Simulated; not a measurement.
# Si2Rh2Mg, a composed functional: a self-consistent calculation at fixed positions

Program: an electronic-structure code (development build), plane waves with its own PAW datasets. The cell is a known structure type with other elements put in, at an estimated volume. It was generated, and needn't be a real material.

## Input

Lengths are in Å, energies in eV and positions fractional. Keys for the starting density, mixing and convergence are left out.

```yaml
crystal:
  lattice:
    - [0.0, 0.0, 3.600517]
    - [3.850775, -2.555034, 1.800259]
    - [3.850775, 2.555034, -1.800259]
  atoms:
    - { symbol: Si, position: [0.7898, 0.7102, 0.2898] }
    - { symbol: Si, position: [0.2102, 0.2898, 0.7102] }
    - { symbol: Rh, position: [0.5, 0.71145, 0.71145] }
    - { symbol: Rh, position: [0.5, 0.28855, 0.28855] }
    - { symbol: Mg, position: [0.0, 0.0, 0.0] }
kpoints:
  mp_grid: { grid: [4, 3, 3], shift: [0, 0, 0] }
magnetization:
  spin_polarized: false
scf:
  occupations: { method: fermi_dirac }
hamiltonian:
  pseudopotentials: { kind: paw }
  xc: { preset: r2scan0, exx: 0.282 }
basis:
  ecutwfc: 500
```

## Result

The hybrid ran on the mesh above. Its free energy and density were then corrected to a 6×4×4 mesh, by adding the change that an r2SCAN run showed between the two meshes.

- Free energy: -16030.9063 eV per cell, -3206.1813 eV per atom (its zero depends on the PAW datasets)
- Valence electrons: 52
- k-points at the start of the run: 14
- Spin: not polarised

Electrons near each atom are the smooth valence density's integral over a sphere (radii in Å: Si 1.40, Rh 1.40, Mg 1.40). The spheres may overlap, only waves up to 11 Å⁻¹ are summed, and the values aren't ionic charges.

| Atom | Electrons |
|---|---|
| Si 1 | 3.79 |
| Si 2 | 3.79 |
| Rh 3 | 16.30 |
| Rh 4 | 16.30 |
| Mg 5 | 9.68 |

Long-wave Fourier components of the smooth valence density, as its integral over the cell times exp(-iG·r), in electrons:

| h k l | d, Å | Re | Im |
|---|---|---|---|
| 0 0 1 | 4.258 | 0.69 | 0.00 |
| 0 1 0 | 4.258 | 0.69 | 0.00 |
| 0 1 1 | 3.851 | -11.1 | 0.00 |
| 1 0 -1 | 3.262 | 10.2 | 0.00 |
| 1 1 0 | 3.262 | 10.2 | 0.00 |
| 1 0 0 | 2.943 | -13.6 | 0.00 |
| 1 1 -1 | 2.943 | -13.6 | 0.00 |
| 0 1 -1 | 2.555 | 24.0 | 0.00 |
| 1 0 -2 | 2.338 | 21.1 | 0.00 |
| 1 2 0 | 2.338 | 21.1 | 0.00 |
| 1 1 1 | 2.338 | 21.1 | 0.00 |
| 1 -1 -1 | 2.338 | 21.1 | 0.00 |
| 0 2 1 | 2.294 | 16.8 | 0.00 |
| 0 1 2 | 2.294 | 16.8 | 0.00 |

This state isn't known to be the ground state.
